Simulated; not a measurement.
# S4Nb2Sn2, PBE with spin-orbit coupling: a self-consistent calculation at fixed positions

Program: an electronic-structure code (development build), plane waves with its own PAW datasets. The cell is strained, with displaced atoms. It was generated, and needn't be a real material.

## Input

Lengths are in Å, energies in eV and positions fractional. Keys for the starting density, mixing and convergence are left out.

```yaml
crystal:
  lattice:
    - [3.283795, -0.033088, -0.017909]
    - [-1.670553, 2.81008, -0.010828]
    - [-0.093586, -0.119368, 16.817964]
  atoms:
    - { symbol: S, position: [0.002944, 0.999939, 0.159474] }
    - { symbol: S, position: [0.006996, 0.995421, 0.660689] }
    - { symbol: S, position: [0.982386, 0.994576, 0.341243] }
    - { symbol: S, position: [0.983411, 0.001853, 0.837949] }
    - { symbol: Nb, position: [0.333328, 0.672717, 0.250273], spin: 1, spin_axis: [-0.00556, -0.0071, 0.99996] }
    - { symbol: Nb, position: [0.666789, 0.340628, 0.746975], spin: -1, spin_axis: [-0.00556, -0.0071, 0.99996] }
    - { symbol: Sn, position: [0.01092, 0.998377, 0.999704] }
    - { symbol: Sn, position: [0.984999, 0.985492, 0.500574] }
kpoints:
  mp_grid: { grid: [6, 6, 1], shift: [0.5, 0.0, 0.0] }
magnetization:
  noncollinear: true
  spin_orbit: true
scf:
  occupations: { method: gaussian, width: 0.0323 }
hamiltonian:
  pseudopotentials: { kind: paw_fr }
  xc: pbe
basis:
  ecutwfc: 420
```

## Result

- Free energy: -24773.9696 eV per cell, -3096.7462 eV per atom (its zero depends on the PAW datasets)
- Energy extrapolated to zero smearing: -24773.9684 eV per cell
- Valence electrons: 78
- k-points at the start of the run: 36
- Spin: spinor wavefunctions, with every site's spin moment under 0.01 μB

Electrons near each atom are the smooth valence density's integral over a sphere (radii in Å: S 1.32, Nb 1.40, Sn 1.40). The spheres may overlap, only waves up to 11 Å⁻¹ are summed, and the values aren't ionic charges.

| Atom | Electrons |
|---|---|
| S 1 | 5.61 |
| S 2 | 5.70 |
| S 3 | 5.61 |
| S 4 | 5.60 |
| Nb 5 | 11.73 |
| Nb 6 | 11.82 |
| Sn 7 | 12.16 |
| Sn 8 | 12.17 |

Long-wave Fourier components of the smooth valence density, as the integral over the cell of the density times exp(-iG·r), in electrons:

| h k l | d, Å | Re | Im |
|---|---|---|---|
| 0 0 1 | 16.816 | -0.33 | 0.16 |
| 0 0 2 | 8.408 | -7.24 | -0.47 |
| 0 0 3 | 5.605 | 0.62 | -0.20 |
| 0 0 4 | 4.204 | 28.7 | 0.52 |
| 0 0 5 | 3.363 | -0.60 | 0.37 |
| 1 -1 0 | 2.856 | 18.7 | -0.62 |
| 1 -1 -1 | 2.817 | -11.0 | -0.94 |
| 1 -1 1 | 2.815 | 11.0 | 0.11 |
| 1 0 0 | 2.805 | 18.2 | 0.56 |
| 0 0 6 | 2.803 | 12.1 | -0.68 |
| 0 1 0 | 2.793 | 18.1 | 1.14 |
| 1 0 -1 | 2.775 | 10.7 | -1.39 |
| 0 1 -1 | 2.762 | -10.6 | -0.24 |
| 1 0 1 | 2.760 | -10.5 | -1.22 |

This state isn't known to be the ground state.
